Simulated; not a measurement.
# Pr2Cs2Cd2Se5S, PBE: a self-consistent calculation at fixed positions

Program: an electronic-structure code (development build), plane waves with its own PAW datasets. The cell is a crystal's, with a point defect. It was generated, and needn't be a real material.

## Input

Lengths are in Å, energies in eV and positions fractional. Keys for the starting density, mixing and convergence are left out.

```yaml
crystal:
  lattice:
    - [4.33038, 0.024715, 0.024042]
    - [2.120512, -7.879511, -0.016706]
    - [-0.062639, -0.041404, -11.535063]
  atoms:
    - { symbol: Pr, position: [0.029464, 0.9944, 0.002025] }
    - { symbol: Pr, position: [0.977513, 0.996762, 0.486208] }
    - { symbol: Cs, position: [0.747557, 0.514972, 0.758275] }
    - { symbol: Cs, position: [0.273154, 0.490444, 0.2711] }
    - { symbol: Cd, position: [0.474895, 0.110669, 0.742748] }
    - { symbol: Cd, position: [0.541809, 0.90601, 0.262633] }
    - { symbol: Se, position: [0.112503, 0.857275, 0.754244] }
    - { symbol: S, position: [0.934153, 0.135584, 0.254032] }
    - { symbol: Se, position: [0.387817, 0.249775, 0.964539] }
    - { symbol: Se, position: [0.633573, 0.733755, 0.431027] }
    - { symbol: Se, position: [0.598691, 0.740948, 0.038796] }
    - { symbol: Se, position: [0.363394, 0.231867, 0.547976] }
kpoints:
  mp_grid: { grid: [4, 3, 2], shift: [0.0, 0.5, 0.0] }
magnetization:
  spin_polarized: false
scf:
  occupations: { method: fermi_dirac }
  lower_state_search: "off"
hamiltonian:
  pseudopotentials: { kind: paw }
  xc: pbe
basis:
  ecutwfc: 420
```

## Result

- Free energy: -69980.9419 eV per cell, -5831.7452 eV per atom (its zero depends on the PAW datasets)
- Energy extrapolated to zero smearing: -69980.4054 eV per cell
- Valence electrons: 170
- k-points at the start of the run: 14
- Spin: not polarised

Electrons near each atom are the smooth valence density's integral over a sphere (radii in Å: Pr 1.40, Cs 1.40, Cd 1.40, Se 1.40, S 1.32). The spheres may overlap, only waves up to 11 Å⁻¹ are summed, and the values aren't ionic charges.

| Atom | Electrons |
|---|---|
| Pr 1 | 10.35 |
| Pr 2 | 10.36 |
| Cs 3 | 6.69 |
| Cs 4 | 6.69 |
| Cd 5 | 18.71 |
| Cd 6 | 18.78 |
| Se 7 | 14.96 |
| S 8 | 5.22 |
| Se 9 | 14.97 |
| Se 10 | 15.15 |
| Se 11 | 14.98 |
| Se 12 | 15.13 |

Long-wave Fourier components of the smooth valence density, as its integral over the cell times exp(-iG·r), in electrons:

| h k l | d, Å | Re | Im |
|---|---|---|---|
| 0 0 1 | 11.534 | -1.40 | 6.51 |
| 0 1 0 | 7.891 | 49.6 | 7.04 |
| 0 1 1 | 6.535 | 20.4 | 5.94 |
| 0 1 -1 | 6.491 | -24.6 | -4.01 |
| 0 0 2 | 5.767 | -0.29 | 8.28 |
| 0 1 2 | 4.672 | -18.5 | -8.78 |
| 0 1 -2 | 4.641 | -1.47 | -7.54 |
| 1 0 0 | 4.188 | -40.3 | -6.53 |
| 1 1 0 | 4.164 | -31.4 | 0.45 |
| 1 0 -1 | 3.952 | -19.4 | -9.47 |
| 0 2 0 | 3.946 | -20.4 | 1.32 |
| 1 1 -1 | 3.927 | 23.7 | -11.5 |
| 1 0 1 | 3.921 | 15.9 | 4.68 |
| 1 1 1 | 3.906 | -13.5 | 6.72 |

This state isn't known to be the ground state.
